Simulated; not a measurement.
# Bi4O4Br4, r2SCAN: a self-consistent calculation at fixed positions

Program: an electronic-structure code (development build), plane waves with its own PAW datasets. The cell is a crystal's, with a point defect. It was generated, and needn't be a real material.

## Input

Lengths are in Å, energies in eV and positions fractional. Keys for the starting density, mixing and convergence are left out.

```yaml
crystal:
  lattice:
    - [7.839698, 0.282885, -0.062422]
    - [0.141443, 4.022562, -0.028935]
    - [-0.064375, -0.05968, 8.136816]
  atoms:
    - { symbol: Bi, position: [0.005734, 0.49748, 0.156497] }
    - { symbol: Bi, position: [0.504012, 0.502258, 0.151235] }
    - { symbol: O, position: [0.252592, 0.998436, 0.846245] }
    - { symbol: Bi, position: [0.746562, 0.000407, 0.846618] }
    - { symbol: Bi, position: [0.996807, 0.005946, 0.000416] }
    - { symbol: O, position: [0.508423, 0.993042, 0.00093] }
    - { symbol: O, position: [0.247894, 0.510823, 0.00847] }
    - { symbol: O, position: [0.758444, 0.490431, 0.997941] }
    - { symbol: Br, position: [0.998163, 0.511975, 0.648775] }
    - { symbol: Br, position: [0.495526, 0.480435, 0.655279] }
    - { symbol: Br, position: [0.252483, 0.995119, 0.350556] }
    - { symbol: Br, position: [0.75, 0.997534, 0.349309] }
kpoints:
  mp_grid: { grid: [3, 5, 3], shift: [0.5, 0.0, 0.0] }
magnetization:
  spin_polarized: false
scf:
  occupations: { method: fermi_dirac }
  lower_state_search: "off"
hamiltonian:
  pseudopotentials: { kind: paw }
  xc: r2scan
basis:
  ecutwfc: 500
```

## Result

- Free energy: -63074.4356 eV per cell, -5256.2030 eV per atom (its zero depends on the PAW datasets)
- Energy extrapolated to zero smearing: -63074.2994 eV per cell
- Valence electrons: 112
- k-points at the start of the run: 23
- Spin: not polarised

Electrons near each atom are the smooth valence density's integral over a sphere (radii in Å: Bi 1.40, O 0.95, Br 1.40). The spheres may overlap, only waves up to 11 Å⁻¹ are summed, and the values aren't ionic charges.

| Atom | Electrons |
|---|---|
| Bi 1 | 13.29 |
| Bi 2 | 12.54 |
| O 3 | 5.21 |
| Bi 4 | 12.95 |
| Bi 5 | 13.60 |
| O 6 | 5.56 |
| O 7 | 5.50 |
| O 8 | 5.71 |
| Br 9 | 5.98 |
| Br 10 | 5.92 |
| Br 11 | 6.06 |
| Br 12 | 6.06 |

Long-wave Fourier components of the smooth valence density, as the integral over the cell of the density times exp(-iG·r), in electrons:

| h k l | d, Å | Re | Im |
|---|---|---|---|
| 0 0 1 | 8.136 | 42.3 | -6.38 |
| 1 0 0 | 7.824 | 7.43 | 7.71 |
| 1 0 -1 | 5.683 | 11.8 | 4.84 |
| 1 0 1 | 5.597 | 0.60 | 3.55 |
| 0 0 2 | 4.068 | 7.43 | -5.19 |
| 0 1 0 | 4.015 | 0.14 | -0.10 |
| 2 0 0 | 3.912 | 9.59 | -0.66 |
| 1 1 0 | 3.679 | 4.41 | 5.01 |
| 1 0 -2 | 3.632 | 9.49 | -0.63 |
| 0 1 -1 | 3.620 | 1.53 | -14.6 |
| 1 0 2 | 3.587 | -0.33 | -1.24 |
| 0 1 1 | 3.581 | 2.09 | 14.4 |
| 2 0 -1 | 3.547 | 7.79 | 13.6 |
| 2 0 1 | 3.505 | 5.79 | -14.8 |

This state isn't known to be the ground state.
